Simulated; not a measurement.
# O6Ti2Bi2Sm2Zr, PBEsol: a self-consistent calculation at fixed positions

Program: an electronic-structure code (development build), plane waves with its own PAW datasets. The cell is a crystal's, with a point defect. It was generated, and needn't be a real material.

## Input

Lengths are in Å, energies in eV and positions fractional. Keys for the starting density, mixing and convergence are left out.

```yaml
crystal:
  lattice:
    - [-0.000931, 4.175889, 0.001066]
    - [5.150457, -2.089092, -0.001596]
    - [-2.084083, 2.085793, -10.249202]
  atoms:
    - { symbol: O, position: [0.647293, 0.034462, 0.741208] }
    - { symbol: O, position: [0.343716, 0.94839, 0.255909] }
    - { symbol: Ti, position: [0.612948, 0.79165, 0.565726] }
    - { symbol: Ti, position: [0.374661, 0.180863, 0.432229] }
    - { symbol: O, position: [0.428357, 0.480302, 0.621693] }
    - { symbol: O, position: [0.559055, 0.526822, 0.381762] }
    - { symbol: Bi, position: [0.12121, 0.313336, 0.091733] }
    - { symbol: Bi, position: [0.882453, 0.673588, 0.899062] }
    - { symbol: Sm, position: [0.208605, 0.235208, 0.798102] }
    - { symbol: Sm, position: [0.76914, 0.763553, 0.215718] }
    - { symbol: O, position: [0.827178, 0.123718, 0.443981] }
    - { symbol: O, position: [0.175104, 0.903198, 0.557741] }
    - { symbol: Zr, position: [0.588656, 0.090682, 0.98551] }
kpoints:
  mp_grid: { grid: [5, 4, 2], shift: [0.0, 0.5, 0.0] }
magnetization:
  spin_polarized: false
scf:
  occupations: { method: fermi_dirac }
  lower_state_search: "off"
hamiltonian:
  pseudopotentials: { kind: paw }
  xc: pbesol
basis:
  ecutwfc: 420
```

## Result

- Free energy: -53218.5113 eV per cell, -4093.7316 eV per atom (its zero depends on the PAW datasets)
- Energy extrapolated to zero smearing: -53217.7447 eV per cell
- Valence electrons: 134
- k-points at the start of the run: 20
- Spin: not polarised

Electrons near each atom are the smooth valence density's integral over a sphere (radii in Å: O 0.95, Ti 1.40, Bi 1.40, Sm 1.40, Zr 1.40). The spheres may overlap, only waves up to 11 Å⁻¹ are summed, and the values aren't ionic charges.

| Atom | Electrons |
|---|---|
| O 1 | 5.63 |
| O 2 | 5.63 |
| Ti 3 | 11.35 |
| Ti 4 | 11.19 |
| O 5 | 5.64 |
| O 6 | 5.63 |
| Bi 7 | 13.35 |
| Bi 8 | 13.06 |
| Sm 9 | 13.86 |
| Sm 10 | 13.78 |
| O 11 | 5.58 |
| O 12 | 5.59 |
| Zr 13 | 10.42 |

Long-wave Fourier components of the smooth valence density, as its integral over the cell times exp(-iG·r), in electrons:

| h k l | d, Å | Re | Im |
|---|---|---|---|
| 0 0 1 | 10.250 | 1.10 | 1.37 |
| 0 0 2 | 5.125 | 6.72 | 3.92 |
| 0 1 0 | 5.047 | 14.4 | -4.69 |
| 0 1 -1 | 4.934 | -12.7 | -6.30 |
| 0 1 1 | 4.208 | -0.01 | -6.33 |
| 0 1 -2 | 4.018 | -7.66 | -7.86 |
| 1 -1 1 | 3.846 | -10.1 | -0.52 |
| 1 0 0 | 3.845 | -10.6 | 3.10 |
| 1 -1 0 | 3.742 | 25.4 | 1.35 |
| 1 0 1 | 3.740 | 25.2 | 4.27 |
| 1 0 -1 | 3.475 | 14.8 | 2.27 |
| 1 -1 2 | 3.475 | 11.8 | -1.82 |
| 0 0 3 | 3.417 | -13.2 | 3.12 |
| 0 1 2 | 3.284 | 8.94 | -4.98 |

This state isn't known to be the ground state.
